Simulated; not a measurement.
# Cu2Sc2O4, PBEsol +U: a self-consistent calculation at fixed positions

Program: an electronic-structure code (development build), plane waves with its own PAW datasets. The cell matches entry 4000164 of the Crystallography Open Database, at 0.986 times its volume per atom.

## Input

Lengths are in Å, energies in eV and positions fractional. Keys for the starting density, mixing and convergence are left out.

```yaml
crystal:
  lattice:
    - [3.21205389, 0.0, 0.0]
    - [-1.60602694, 2.78172326, 0.0]
    - [0.0, 0.0, 11.35837987]
  atoms:
    - { symbol: Cu, position: [0.3333, 0.6667, 0.25], spin: 1.0 }
    - { symbol: Cu, position: [0.6666, 0.3333, 0.75], spin: 1.0 }
    - { symbol: Sc, position: [0.0, 0.0, 0.0], spin: 0.0 }
    - { symbol: Sc, position: [0.0, 0.0, 0.5], spin: 0.0 }
    - { symbol: O, position: [0.3333, 0.6667, 0.08969], spin: 0.0 }
    - { symbol: O, position: [0.6666, 0.3333, 0.58969], spin: 0.0 }
    - { symbol: O, position: [0.3333, 0.6667, 0.41031], spin: 0.0 }
    - { symbol: O, position: [0.6667, 0.3334, 0.91031], spin: 0.0 }
kpoints:
  mp_grid: { grid: [6, 6, 2], shift: [0.0, 0.0, 0.0] }
magnetization:
  spin_polarized: true
scf:
  occupations: { method: fermi_dirac }
  lower_state_search: "off"
hamiltonian:
  pseudopotentials: { kind: paw }
  xc: pbesol
  hubbard:
    projectors: all-electron-ortho-atomic
    sites:
      - { species: Cu, l: d, u_eff: 4.04 }
      - { species: O, l: p, u_eff: 6.43 }
basis:
  ecutwfc: 420
```

## Result

- Free energy: -19642.1265 eV per cell, -2455.2658 eV per atom (its zero depends on the PAW datasets)
- Energy extrapolated to zero smearing: -19642.1265 eV per cell
- Valence electrons: 84
- k-points at the start of the run: 40
- Spin: collinear, with every site's spin moment under 0.01 μB

Electrons near each atom are the smooth valence density's integral over a sphere (radii in Å: Cu 1.40, Sc 1.40, O 0.95). The spheres may overlap, only waves up to 11 Å⁻¹ are summed, and the values aren't ionic charges.

| Atom | Electrons |
|---|---|
| Cu 1 | 19.05 |
| Cu 2 | 19.05 |
| Sc 3 | 9.89 |
| Sc 4 | 9.89 |
| O 5 | 5.85 |
| O 6 | 5.85 |
| O 7 | 5.85 |
| O 8 | 5.85 |

Long-wave Fourier components of the smooth valence density, as its integral over the cell times exp(-iG·r), in electrons:

| h k l | d, Å | Re | Im |
|---|---|---|---|
| 0 0 2 | 5.679 | -7.20 | 0.00 |
| 0 0 4 | 2.840 | 29.3 | 0.00 |
| 0 1 0 | 2.782 | -11.1 | 0.00 |
| 1 0 0 | 2.782 | -11.1 | -0.01 |
| 1 -1 0 | 2.782 | -11.1 | -0.01 |
| 0 1 1 | 2.702 | 31.8 | 0.00 |
| 0 1 -1 | 2.702 | -31.8 | 0.00 |
| 1 0 1 | 2.702 | -31.8 | -0.01 |
| 1 0 -1 | 2.702 | 31.8 | 0.01 |
| 1 -1 1 | 2.702 | 31.8 | 0.01 |
| 1 -1 -1 | 2.702 | -31.8 | -0.01 |
| 0 1 2 | 2.498 | 20.4 | 0.00 |
| 0 1 -2 | 2.498 | 20.4 | 0.00 |
| 1 0 2 | 2.498 | 20.4 | 0.01 |

This state isn't known to be the ground state.
